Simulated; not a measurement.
# Li8, PBE: a self-consistent calculation at fixed positions

Program: an electronic-structure code (development build), plane waves with its own PAW datasets. The cell is a known structure type with other elements put in, at an estimated volume. It was generated, and needn't be a real material.

## Input

Lengths are in Å, energies in eV and positions fractional. Keys for the starting density, mixing and convergence are left out.

```yaml
crystal:
  lattice:
    - [3.85831, 0.0, 0.0]
    - [0.0, 3.992284, 0.0]
    - [0.0, 0.0, 5.443133]
  atoms:
    - { symbol: Li, position: [0.25, 0.208, 0.036] }
    - { symbol: Li, position: [0.25, 0.292, 0.536] }
    - { symbol: Li, position: [0.75, 0.792, 0.964] }
    - { symbol: Li, position: [0.75, 0.708, 0.464] }
    - { symbol: Li, position: [0.25, 0.842, 0.319] }
    - { symbol: Li, position: [0.25, 0.658, 0.819] }
    - { symbol: Li, position: [0.75, 0.158, 0.681] }
    - { symbol: Li, position: [0.75, 0.342, 0.181] }
kpoints:
  mp_grid: { grid: [5, 5, 4], shift: [0.5, 0.5, 0.5] }
magnetization:
  spin_polarized: false
scf:
  occupations: { method: fermi_dirac }
  lower_state_search: "off"
hamiltonian:
  pseudopotentials: { kind: paw }
  xc: pbe
basis:
  ecutwfc: 420
```

## Result

- Free energy: -1632.7018 eV per cell, -204.0877 eV per atom (its zero depends on the PAW datasets)
- Energy extrapolated to zero smearing: -1632.6644 eV per cell
- Valence electrons: 24
- k-points at the start of the run: 18
- Spin: not polarised

Electrons near each atom are the smooth valence density's integral over a sphere (radii in Å: Li 1.40). The spheres may overlap, only waves up to 11 Å⁻¹ are summed, and the values aren't ionic charges.

| Atom | Electrons |
|---|---|
| Li 1 | 3.06 |
| Li 2 | 3.06 |
| Li 3 | 3.06 |
| Li 4 | 3.06 |
| Li 5 | 3.06 |
| Li 6 | 3.06 |
| Li 7 | 3.06 |
| Li 8 | 3.06 |

Long-wave Fourier components of the smooth valence density, as its integral over the cell times exp(-iG·r), in electrons:

| h k l | d, Å | Re | Im |
|---|---|---|---|
| 0 1 1 | 3.219 | 0.14 | 0.00 |
| 0 1 -1 | 3.219 | 0.14 | 0.00 |
| 1 1 0 | 2.774 | -0.80 | 0.00 |
| 1 -1 0 | 2.774 | 0.80 | 0.00 |
| 0 0 2 | 2.722 | 1.68 | 0.00 |
| 1 1 1 | 2.472 | -3.48 | 0.00 |
| 1 1 -1 | 2.472 | 3.48 | 0.00 |
| 1 -1 1 | 2.472 | -3.48 | 0.00 |
| 1 -1 -1 | 2.472 | 3.48 | 0.00 |
| 0 1 2 | 2.249 | -6.46 | 0.00 |
| 0 1 -2 | 2.249 | 6.46 | 0.00 |
| 1 0 2 | 2.224 | 1.97 | 0.00 |
| 1 0 -2 | 2.224 | -1.97 | 0.00 |
| 0 2 0 | 1.996 | -7.44 | 0.00 |

This state isn't known to be the ground state.
